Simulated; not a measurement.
# Sb2NdNi2, PBE: a self-consistent calculation at fixed positions

Program: an electronic-structure code (development build), plane waves with its own PAW datasets. The cell is a slab in vacuum. It was generated, and needn't be a real material.

## Input

Lengths are in Å, energies in eV and positions fractional. Keys for the starting density, mixing and convergence are left out.

```yaml
crystal:
  lattice:
    - [5.94349, 0.0, 0.0]
    - [2.799409, -5.306975, 0.0]
    - [0.0, 0.0, 10.604228]
  atoms:
    - { symbol: Sb, position: [0.236665, 0.254072, 0.091443] }
    - { symbol: Sb, position: [0.467909, 0.515407, 0.069085] }
    - { symbol: Nd, position: [0.870096, 0.885694, 0.056392] }
    - { symbol: Ni, position: [0.867434, 0.34009, 0.211073] }
    - { symbol: Ni, position: [0.38728, 0.874228, 0.223964] }
kpoints:
  mp_grid: { grid: [4, 4, 1], shift: [0.5, 0.5, 0.0] }
magnetization:
  spin_polarized: false
scf:
  occupations: { method: fermi_dirac }
  lower_state_search: "off"
hamiltonian:
  pseudopotentials: { kind: paw }
  xc: pbe
basis:
  ecutwfc: 420
```

## Result

- Free energy: -31974.9615 eV per cell, -6394.9923 eV per atom (its zero depends on the PAW datasets)
- Energy extrapolated to zero smearing: -31974.5566 eV per cell
- Valence electrons: 80
- k-points at the start of the run: 8
- Spin: not polarised

Electrons near each atom are the smooth valence density's integral over a sphere (radii in Å: Sb 1.40, Nd 1.40, Ni 1.38). The spheres may overlap, only waves up to 11 Å⁻¹ are summed, and the values aren't ionic charges.

| Atom | Electrons |
|---|---|
| Sb 1 | 13.36 |
| Sb 2 | 13.31 |
| Nd 3 | 11.47 |
| Ni 4 | 17.42 |
| Ni 5 | 17.35 |

Long-wave Fourier components of the smooth valence density, as its integral over the cell times exp(-iG·r), in electrons:

| h k l | d, Å | Re | Im |
|---|---|---|---|
| 0 0 1 | 10.604 | 44.1 | -52.7 |
| 0 1 0 | 5.307 | -2.15 | -6.61 |
| 0 0 2 | 5.302 | -8.73 | -40.7 |
| 1 0 0 | 5.257 | -5.42 | -5.88 |
| 1 1 0 | 5.114 | 3.45 | -21.1 |
| 0 1 1 | 4.746 | -9.84 | -4.62 |
| 0 1 -1 | 4.746 | 1.23 | -3.99 |
| 1 0 1 | 4.710 | -6.46 | -0.81 |
| 1 0 -1 | 4.710 | 0.80 | -7.69 |
| 1 1 1 | 4.606 | -24.9 | 1.57 |
| 1 1 -1 | 4.606 | 28.8 | 4.70 |
| 0 1 2 | 3.751 | -12.6 | 5.93 |
| 0 1 -2 | 3.751 | 2.61 | -2.74 |
| 1 0 2 | 3.733 | -5.00 | 0.57 |

This state isn't known to be the ground state.
